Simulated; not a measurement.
# IrMn3N, PBE: a self-consistent calculation at fixed positions

Program: an electronic-structure code (development build), plane waves with its own PAW datasets. The cell matches entry 1009040 of the Crystallography Open Database, at 1.012 times its volume per atom.

## Input

Lengths are in Å, energies in eV and positions fractional. Keys for the starting density, mixing and convergence are left out.

```yaml
crystal:
  lattice:
    - [3.927911, 0.0, 0.0]
    - [0.0, 3.927911, 0.0]
    - [0.0, 0.0, 3.927911]
  atoms:
    - { symbol: Ir, position: [0.0, 0.0, 0.0] }
    - { symbol: Mn, position: [0.0, 0.5, 0.5] }
    - { symbol: Mn, position: [0.5, 0.0, 0.5] }
    - { symbol: Mn, position: [0.5, 0.5, 0.0] }
    - { symbol: "N", position: [0.5, 0.5, 0.5] }
kpoints:
  mp_grid: { grid: [5, 5, 5], shift: [0.0, 0.0, 0.0] }
magnetization:
  spin_polarized: false
scf:
  occupations: { method: methfessel_paxton, width: 0.171 }
  lower_state_search: "off"
hamiltonian:
  pseudopotentials: { kind: paw }
  xc: pbe
basis:
  ecutwfc: 420
```

## Result

- Free energy: -24015.7744 eV per cell, -4803.1549 eV per atom (its zero depends on the PAW datasets)
- Energy extrapolated to zero smearing: -24015.7749 eV per cell
- Valence electrons: 67
- k-points at the start of the run: 10
- Spin: not polarised

Electrons near each atom are the smooth valence density's integral over a sphere (radii in Å: Ir 1.40, Mn 1.40, N 1.02). The spheres may overlap, only waves up to 11 Å⁻¹ are summed, and the values aren't ionic charges.

| Atom | Electrons |
|---|---|
| Ir 1 | 15.82 |
| Mn 2 | 14.93 |
| Mn 3 | 14.93 |
| Mn 4 | 14.93 |
| N 5 | 5.11 |

Long-wave Fourier components of the smooth valence density, as its integral over the cell times exp(-iG·r), in electrons:

| h k l | d, Å | Re | Im |
|---|---|---|---|
| 0 0 1 | 3.928 | -3.49 | 0.00 |
| 0 1 0 | 3.928 | -3.49 | 0.00 |
| 1 0 0 | 3.928 | -3.49 | 0.00 |
| 0 1 1 | 2.777 | 2.33 | 0.00 |
| 0 1 -1 | 2.777 | 2.33 | 0.00 |
| 1 0 1 | 2.777 | 2.33 | 0.00 |
| 1 0 -1 | 2.777 | 2.33 | 0.00 |
| 1 1 0 | 2.777 | 2.33 | 0.00 |
| 1 -1 0 | 2.777 | 2.33 | 0.00 |
| 1 1 1 | 2.268 | 29.6 | 0.00 |
| 1 1 -1 | 2.268 | 29.6 | 0.00 |
| 1 -1 1 | 2.268 | 29.6 | 0.00 |
| 1 -1 -1 | 2.268 | 29.6 | 0.00 |
| 0 0 2 | 1.964 | 29.4 | 0.00 |

This state isn't known to be the ground state.
